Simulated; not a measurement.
# Fe2O6La2, PBE +U: a self-consistent calculation at fixed positions

Program: an electronic-structure code (development build), plane waves with its own PAW datasets. The cell matches entry 1542144 of the Crystallography Open Database, at 1.002 times its volume per atom. It carries a charge of -1 e.

## Input

Lengths are in Å, energies in eV and positions fractional. Keys for the starting density, mixing and convergence are left out.

```yaml
crystal:
  lattice:
    - [3.89308095, 3.89308095, 0.0]
    - [0.0, 3.89308095, 3.89308095]
    - [3.89308095, 0.0, 3.89308095]
  atoms:
    - { symbol: Fe, position: [0.25, 0.25, 0.25] }
    - { symbol: Fe, position: [0.75, 0.75, 0.75] }
    - { symbol: O, position: [0.0, 0.5, 0.5] }
    - { symbol: O, position: [0.5, 0.0, 0.0] }
    - { symbol: O, position: [0.0, 0.5, 0.0] }
    - { symbol: O, position: [0.5, 0.0, 0.5] }
    - { symbol: O, position: [0.0, 0.0, 0.5] }
    - { symbol: O, position: [0.5, 0.5, 0.0] }
    - { symbol: La, position: [0.0, 0.0, 0.0] }
    - { symbol: La, position: [0.5, 0.5, 0.5] }
kpoints:
  mp_grid: { grid: [4, 4, 4], shift: [0.0, 0.0, 0.0] }
magnetization:
  spin_polarized: true
scf:
  occupations: { method: fermi_dirac, width: 0.0674 }
hamiltonian:
  pseudopotentials: { kind: paw }
  xc: pbe
  hubbard:
    projectors: all-electron-ortho-atomic
    sites:
      - { species: Fe, l: d, u_eff: 6.56 }
      - { species: O, l: p, u_eff: 6.51 }
total_charge: -1
basis:
  ecutwfc: 420
```

## Result

- Free energy: -24840.1824 eV per cell, -2484.0182 eV per atom (its zero depends on the PAW datasets)
- Energy extrapolated to zero smearing: -24840.1824 eV per cell
- Valence electrons: 91
- k-points at the start of the run: 36 (the crystal's symmetry wasn't imposed)
- Spin: collinear
- Total spin moment of the cell: about 1.0 μB

Electrons near each atom are the smooth valence density's integral over a sphere (radii in Å: Fe 1.40, O 0.95, La 1.40). The spheres may overlap, only waves up to 11 Å⁻¹ are summed, and the values aren't ionic charges. The spin moments are the program's own, from other spheres that don't overlap.

| Atom | Electrons | Spin moment, μB |
|---|---|---|
| Fe 1 | 16.47 | 3.98 |
| Fe 2 | 16.70 | -3.31 |
| O 3 | 5.86 | 0.06 |
| O 4 | 5.86 | 0.06 |
| O 5 | 5.87 | 0.05 |
| O 6 | 5.87 | 0.05 |
| O 7 | 5.87 | 0.05 |
| O 8 | 5.87 | 0.05 |
| La 9 | 8.04 | 0.00 |
| La 10 | 8.04 | 0.00 |

Long-wave Fourier components of the smooth valence density, as the integral over the cell of the density times exp(-iG·r), in electrons:

| h k l | d, Å | Re | Im |
|---|---|---|---|
| 0 1 0 | 4.495 | 0.00 | 0.20 |
| 1 0 0 | 4.495 | 0.00 | 0.17 |
| 1 1 1 | 4.495 | 0.00 | -0.17 |
| 0 0 1 | 4.495 | 0.00 | 0.20 |
| 1 0 1 | 3.893 | -24.5 | 0.00 |
| 1 1 0 | 3.893 | -24.5 | 0.00 |
| 0 1 1 | 3.893 | -24.5 | 0.00 |
| 1 2 1 | 2.753 | 19.5 | 0.00 |
| 1 -1 0 | 2.753 | 19.5 | 0.00 |
| 0 1 -1 | 2.753 | 19.6 | 0.00 |
| 1 0 -1 | 2.753 | 19.5 | 0.00 |
| 1 1 2 | 2.753 | 19.5 | 0.00 |
| 2 1 1 | 2.753 | 19.4 | 0.00 |
| 1 2 0 | 2.348 | 0.00 | -0.28 |

This state isn't known to be the ground state.
